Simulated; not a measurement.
# O6Ti2B2, r2SCAN +U: a self-consistent calculation at fixed positions

Program: an electronic-structure code (development build), plane waves with its own PAW datasets. The cell is a slab in vacuum. It was generated, and needn't be a real material.

## Input

Lengths are in Å, energies in eV and positions fractional. Keys for the starting density, mixing and convergence are left out.

```yaml
crystal:
  lattice:
    - [5.581593, 0.0, 0.0]
    - [-1.886157, 4.195885, 0.0]
    - [0.0, 0.0, 20.09505229]
  atoms:
    - { symbol: O, position: [0.673745, 0.119904, 0.47718494] }
    - { symbol: O, position: [0.724791, 0.60043, 0.42298969] }
    - { symbol: O, position: [0.634085, 0.519457, 0.53681303] }
    - { symbol: O, position: [0.071825, 0.417913, 0.57701031] }
    - { symbol: O, position: [0.215913, 0.556176, 0.44791958] }
    - { symbol: O, position: [0.11466, 0.990774, 0.51854855] }
    - { symbol: Ti, position: [0.958187, 0.097503, 0.4359381], spin: 1.0 }
    - { symbol: Ti, position: [0.391556, 0.75868, 0.53525952], spin: 1.0 }
    - { symbol: B, position: [0.715018, 0.462459, 0.48150813] }
    - { symbol: B, position: [0.0714, 0.140796, 0.57546295] }
kpoints:
  mp_grid: { grid: [4, 4, 1], shift: [0.0, 0.5, 0.0] }
magnetization:
  spin_polarized: true
scf:
  occupations: { method: gaussian, width: 0.0479 }
hamiltonian:
  pseudopotentials: { kind: paw }
  xc: r2scan
  hubbard:
    projectors: all-electron-ortho-atomic
    sites: [{ species: Ti, l: d, u_eff: 1.81 }]
efield:
  axis: 3
  dipole_correction: true
basis:
  ecutwfc: 500
```

## Result

- Free energy: -8735.2585 eV per cell, -873.5258 eV per atom (its zero depends on the PAW datasets)
- Energy extrapolated to zero smearing: -8735.2585 eV per cell
- Valence electrons: 66
- k-points at the start of the run: 8
- Spin: collinear
- Total spin moment of the cell: about 2.0 μB

Electrons near each atom are the smooth valence density's integral over a sphere (radii in Å: O 0.95, Ti 1.40, B 1.15). The spheres may overlap, only waves up to 11 Å⁻¹ are summed, and the values aren't ionic charges. The spin moments are the program's own, from other spheres that don't overlap.

| Atom | Electrons | Spin moment, μB |
|---|---|---|
| O 1 | 5.90 | -0.04 |
| O 2 | 5.89 | -0.01 |
| O 3 | 5.99 | 0.00 |
| O 4 | 5.94 | 0.01 |
| O 5 | 5.61 | -0.09 |
| O 6 | 5.86 | -0.02 |
| Ti 7 | 11.18 | 0.40 |
| Ti 8 | 10.93 | 0.73 |
| B 9 | 5.65 | 0.00 |
| B 10 | 4.54 | 0.07 |

Long-wave Fourier components of the smooth valence density, as its integral over the cell times exp(-iG·r), in electrons:

| h k l | d, Å | Re | Im |
|---|---|---|---|
| 0 0 1 | 20.095 | -61.8 | -1.73 |
| 0 0 2 | 10.047 | 50.2 | 3.00 |
| 0 0 3 | 6.698 | -34.2 | -3.41 |
| 1 0 0 | 5.091 | 6.27 | 0.64 |
| 0 0 4 | 5.024 | 17.3 | 2.74 |
| 1 0 1 | 4.935 | -0.12 | -2.18 |
| 1 0 -1 | 4.935 | -9.98 | 1.26 |
| 1 0 2 | 4.541 | -6.88 | 3.52 |
| 1 0 -2 | 4.541 | 10.5 | -3.56 |
| 0 1 0 | 4.196 | -3.49 | 1.81 |
| 1 -1 0 | 4.189 | 1.99 | 11.7 |
| 0 1 1 | 4.107 | 2.14 | -3.56 |
| 0 1 -1 | 4.107 | 3.28 | -0.37 |
| 1 -1 1 | 4.101 | -1.67 | -13.5 |

This state isn't known to be the ground state.
